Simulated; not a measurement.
# AlCaV4O8H, PBE: a self-consistent calculation at fixed positions

Program: an electronic-structure code (development build), plane waves with its own PAW datasets. The cell is a crystal's, with a point defect. It was generated, and needn't be a real material.

## Input

Lengths are in Å, energies in eV and positions fractional. Keys for the starting density, mixing and convergence are left out.

```yaml
crystal:
  lattice:
    - [5.40322, -0.013157, 0.000296]
    - [-2.713005, 4.78023, -0.101025]
    - [0.000422, -0.165945, 7.799814]
  atoms:
    - { symbol: Al, position: [0.027086, 0.019125, 0.996519] }
    - { symbol: Ca, position: [0.004357, 0.015062, 0.501635] }
    - { symbol: V, position: [0.343864, 0.676396, 0.22506] }
    - { symbol: V, position: [0.31584, 0.656676, 0.766846] }
    - { symbol: V, position: [0.686566, 0.343402, 0.754716] }
    - { symbol: V, position: [0.658636, 0.332959, 0.242083] }
    - { symbol: O, position: [0.342559, 0.66284, 0.003977] }
    - { symbol: O, position: [0.656432, 0.332021, 0.993997] }
    - { symbol: O, position: [0.335902, 0.022203, 0.317306] }
    - { symbol: O, position: [0.984477, 0.312321, 0.309793] }
    - { symbol: O, position: [0.66979, 0.677216, 0.31231] }
    - { symbol: O, position: [0.027396, 0.681015, 0.693351] }
    - { symbol: O, position: [0.667203, 0.995154, 0.685351] }
    - { symbol: O, position: [0.33871, 0.343833, 0.700553] }
    - { symbol: H, position: [0.385857, 0.990495, 0.983146] }
kpoints:
  mp_grid: { grid: [4, 4, 3], shift: [0.5, 0.0, 0.5] }
magnetization:
  spin_polarized: false
scf:
  occupations: { method: fermi_dirac }
  lower_state_search: "off"
hamiltonian:
  pseudopotentials: { kind: paw }
  xc: pbe
basis:
  ecutwfc: 420
```

## Result

- Free energy: -18564.5733 eV per cell, -1237.6382 eV per atom (its zero depends on the PAW datasets)
- Energy extrapolated to zero smearing: -18564.3144 eV per cell
- Valence electrons: 114
- k-points at the start of the run: 24
- Spin: not polarised

Electrons near each atom are the smooth valence density's integral over a sphere (radii in Å: Al 1.40, Ca 1.40, V 1.40, O 0.95, H 0.66). The spheres may overlap, only waves up to 11 Å⁻¹ are summed, and the values aren't ionic charges.

| Atom | Electrons |
|---|---|
| Al 1 | 1.60 |
| Ca 2 | 8.62 |
| V 3 | 13.03 |
| V 4 | 13.47 |
| V 5 | 12.89 |
| V 6 | 12.98 |
| O 7 | 5.74 |
| O 8 | 5.62 |
| O 9 | 5.68 |
| O 10 | 5.63 |
| O 11 | 5.68 |
| O 12 | 5.76 |
| O 13 | 5.65 |
| O 14 | 5.71 |
| H 15 | 0.55 |

Long-wave Fourier components of the smooth valence density, as its integral over the cell times exp(-iG·r), in electrons:

| h k l | d, Å | Re | Im |
|---|---|---|---|
| 0 0 1 | 7.795 | -2.78 | 0.64 |
| 0 1 0 | 4.770 | -16.0 | -1.00 |
| 1 -1 0 | 4.711 | -17.2 | 0.46 |
| 1 0 0 | 4.692 | -17.5 | -1.03 |
| 0 1 -1 | 4.148 | -12.2 | 4.18 |
| 1 -1 1 | 4.070 | -12.8 | -1.84 |
| 1 0 -1 | 4.057 | -14.9 | -4.99 |
| 1 -1 -1 | 3.995 | -12.3 | 2.55 |
| 0 1 1 | 3.994 | -13.6 | -0.25 |
| 1 0 1 | 3.983 | -12.1 | 0.44 |
| 0 0 2 | 3.897 | -41.3 | -0.18 |
| 0 1 -2 | 3.083 | 17.2 | -0.42 |
| 1 -1 2 | 3.034 | 19.6 | 1.32 |
| 1 0 -2 | 3.029 | 16.8 | -1.47 |

This state isn't known to be the ground state.
